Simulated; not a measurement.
# Cd2Cr4N8, r2SCAN: a self-consistent calculation at fixed positions

Program: an electronic-structure code (development build), plane waves with its own PAW datasets. The cell is disordered. It was generated, and needn't be a real material.

## Input

Lengths are in Å, energies in eV and positions fractional. Keys for the starting density, mixing and convergence are left out.

```yaml
crystal:
  lattice:
    - [5.823359, -1.048691, 0.167618]
    - [-0.883571, 6.305146, -0.93261]
    - [0.893759, -0.08353, 5.106573]
  atoms:
    - { symbol: Cd, position: [0.780729, 0.28851, 0.392312] }
    - { symbol: Cd, position: [0.726066, 0.39388, 0.926416] }
    - { symbol: Cr, position: [0.422105, 0.000781, 0.11967] }
    - { symbol: Cr, position: [0.167756, 0.57352, 0.14514] }
    - { symbol: Cr, position: [0.389206, 0.45188, 0.654775] }
    - { symbol: Cr, position: [0.015372, 0.807886, 0.85111] }
    - { symbol: "N", position: [0.101823, 0.13748, 0.331936] }
    - { symbol: "N", position: [0.296085, 0.076255, 0.636289] }
    - { symbol: "N", position: [0.85007, 0.90803, 0.472562] }
    - { symbol: "N", position: [0.377621, 0.351954, 0.218264] }
    - { symbol: "N", position: [0.886612, 0.095532, 0.794991] }
    - { symbol: "N", position: [0.401538, 0.761618, 0.473896] }
    - { symbol: "N", position: [0.579947, 0.018918, 0.65827] }
    - { symbol: "N", position: [0.630149, 0.79663, 0.795297] }
kpoints:
  mp_grid: { grid: [3, 3, 4], shift: [0.0, 0.0, 0.5] }
magnetization:
  spin_polarized: false
scf:
  occupations: { method: cold, width: 0.11 }
  lower_state_search: "off"
hamiltonian:
  pseudopotentials: { kind: paw }
  xc: r2scan
basis:
  ecutwfc: 500
```

## Result

- Free energy: -33112.7673 eV per cell, -2365.1977 eV per atom (its zero depends on the PAW datasets)
- Energy extrapolated to zero smearing: -33112.7635 eV per cell
- Valence electrons: 136
- k-points at the start of the run: 18
- Spin: not polarised

Electrons near each atom are the smooth valence density's integral over a sphere (radii in Å: Cd 1.40, Cr 1.40, N 1.02). The spheres may overlap, only waves up to 11 Å⁻¹ are summed, and the values aren't ionic charges.

| Atom | Electrons |
|---|---|
| Cd 1 | 18.91 |
| Cd 2 | 18.96 |
| Cr 3 | 12.99 |
| Cr 4 | 13.00 |
| Cr 5 | 12.98 |
| Cr 6 | 12.89 |
| N 7 | 4.47 |
| N 8 | 4.46 |
| N 9 | 4.38 |
| N 10 | 4.60 |
| N 11 | 4.47 |
| N 12 | 4.44 |
| N 13 | 4.60 |
| N 14 | 4.52 |

Long-wave Fourier components of the smooth valence density, as its integral over the cell times exp(-iG·r), in electrons:

| h k l | d, Å | Re | Im |
|---|---|---|---|
| 0 1 0 | 6.061 | -6.78 | -15.9 |
| 1 0 0 | 5.556 | -6.61 | 8.34 |
| 0 0 1 | 5.038 | 5.85 | 4.40 |
| 1 -1 0 | 4.846 | -21.5 | -11.2 |
| 0 1 -1 | 4.145 | 4.89 | 9.65 |
| 1 0 1 | 4.054 | -5.60 | -3.74 |
| 1 -1 1 | 3.997 | -3.59 | 2.27 |
| 0 1 1 | 3.651 | -16.9 | 11.4 |
| 1 1 0 | 3.612 | 21.8 | 5.40 |
| 1 0 -1 | 3.476 | 13.5 | 0.22 |
| 1 -1 -1 | 3.141 | -16.6 | -39.7 |
| 1 -2 0 | 3.054 | 7.32 | -11.9 |
| 0 2 0 | 3.031 | 6.84 | 21.9 |
| 1 1 1 | 2.968 | -12.9 | 7.77 |

This state isn't known to be the ground state.
